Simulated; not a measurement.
# B7N8, PBE: a self-consistent calculation at fixed positions

Program: an electronic-structure code (development build), plane waves with its own PAW datasets. The cell is a crystal's, with a point defect. It was generated, and needn't be a real material.

## Input

Lengths are in Å, energies in eV and positions fractional. Keys for the starting density, mixing and convergence are left out.

```yaml
crystal:
  lattice:
    - [0.0, 3.60210565, 3.60210565]
    - [3.60210565, 0.0, 3.60210565]
    - [3.60210565, 3.60210565, 0.0]
  atoms:
    - { symbol: B, position: [0.0, 0.0, 0.5] }
    - { symbol: B, position: [0.0, 0.5, 0.0] }
    - { symbol: B, position: [0.0, 0.5, 0.5] }
    - { symbol: B, position: [0.5, 0.0, 0.0] }
    - { symbol: B, position: [0.5, 0.0, 0.5] }
    - { symbol: B, position: [0.5, 0.5, 0.0] }
    - { symbol: B, position: [0.5, 0.5, 0.5] }
    - { symbol: "N", position: [0.131486831, 0.131486831, 0.131486831], spin: 0.75 }
    - { symbol: "N", position: [0.131486831, 0.131486831, 0.605539507], spin: 0.75 }
    - { symbol: "N", position: [0.131486831, 0.605539507, 0.131486831], spin: 0.75 }
    - { symbol: "N", position: [0.125, 0.625, 0.625] }
    - { symbol: "N", position: [0.605539507, 0.131486831, 0.131486831], spin: 0.75 }
    - { symbol: "N", position: [0.625, 0.125, 0.625] }
    - { symbol: "N", position: [0.625, 0.625, 0.125] }
    - { symbol: "N", position: [0.625, 0.625, 0.625] }
kpoints:
  mp_grid: { grid: [4, 4, 4], shift: [0.0, 0.0, 0.0] }
magnetization:
  spin_polarized: true
scf:
  occupations: { method: fermi_dirac }
hamiltonian:
  pseudopotentials: { kind: paw }
  xc: pbe
basis:
  ecutwfc: 420
```

## Result

- Free energy: -4175.0060 eV per cell, -278.3337 eV per atom (its zero depends on the PAW datasets)
- Energy extrapolated to zero smearing: -4174.9667 eV per cell
- Valence electrons: 61
- k-points at the start of the run: 8
- Spin: collinear
- Total spin moment of the cell: about 1.4 μB

Electrons near each atom are the smooth valence density's integral over a sphere (radii in Å: B 1.15, N 1.02). The spheres may overlap, only waves up to 11 Å⁻¹ are summed, and the values aren't ionic charges. The spin moments are the program's own, from other spheres that don't overlap.

| Atom | Electrons | Spin moment, μB |
|---|---|---|
| B 1 | 4.41 | 0.00 |
| B 2 | 4.41 | 0.00 |
| B 3 | 4.41 | 0.00 |
| B 4 | 4.41 | 0.00 |
| B 5 | 4.41 | 0.00 |
| B 6 | 4.41 | 0.00 |
| B 7 | 4.33 | 0.00 |
| N 8 | 5.22 | 0.23 |
| N 9 | 5.22 | 0.23 |
| N 10 | 5.22 | 0.23 |
| N 11 | 5.50 | 0.01 |
| N 12 | 5.22 | 0.23 |
| N 13 | 5.50 | 0.01 |
| N 14 | 5.50 | 0.01 |
| N 15 | 5.50 | 0.01 |

Long-wave Fourier components of the smooth valence density, as the integral over the cell of the density times exp(-iG·r), in electrons:

| h k l | d, Å | Re | Im |
|---|---|---|---|
| 0 1 0 | 4.159 | -2.59 | -0.67 |
| 1 0 0 | 4.159 | -2.59 | -0.67 |
| 0 0 1 | 4.159 | -2.59 | -0.67 |
| 1 1 1 | 4.159 | -2.59 | 0.67 |
| 1 1 0 | 3.602 | -2.85 | 0.00 |
| 0 1 1 | 3.602 | -2.85 | 0.00 |
| 1 0 1 | 3.602 | -2.85 | 0.00 |
| 1 -1 0 | 2.547 | -0.91 | 0.00 |
| 0 1 -1 | 2.547 | -0.91 | 0.00 |
| 1 0 -1 | 2.547 | -0.91 | 0.00 |
| 1 2 1 | 2.547 | -0.91 | 0.00 |
| 2 1 1 | 2.547 | -0.91 | 0.00 |
| 1 1 2 | 2.547 | -0.91 | 0.00 |
| 0 2 1 | 2.172 | -0.69 | 0.28 |

This state isn't known to be the ground state.
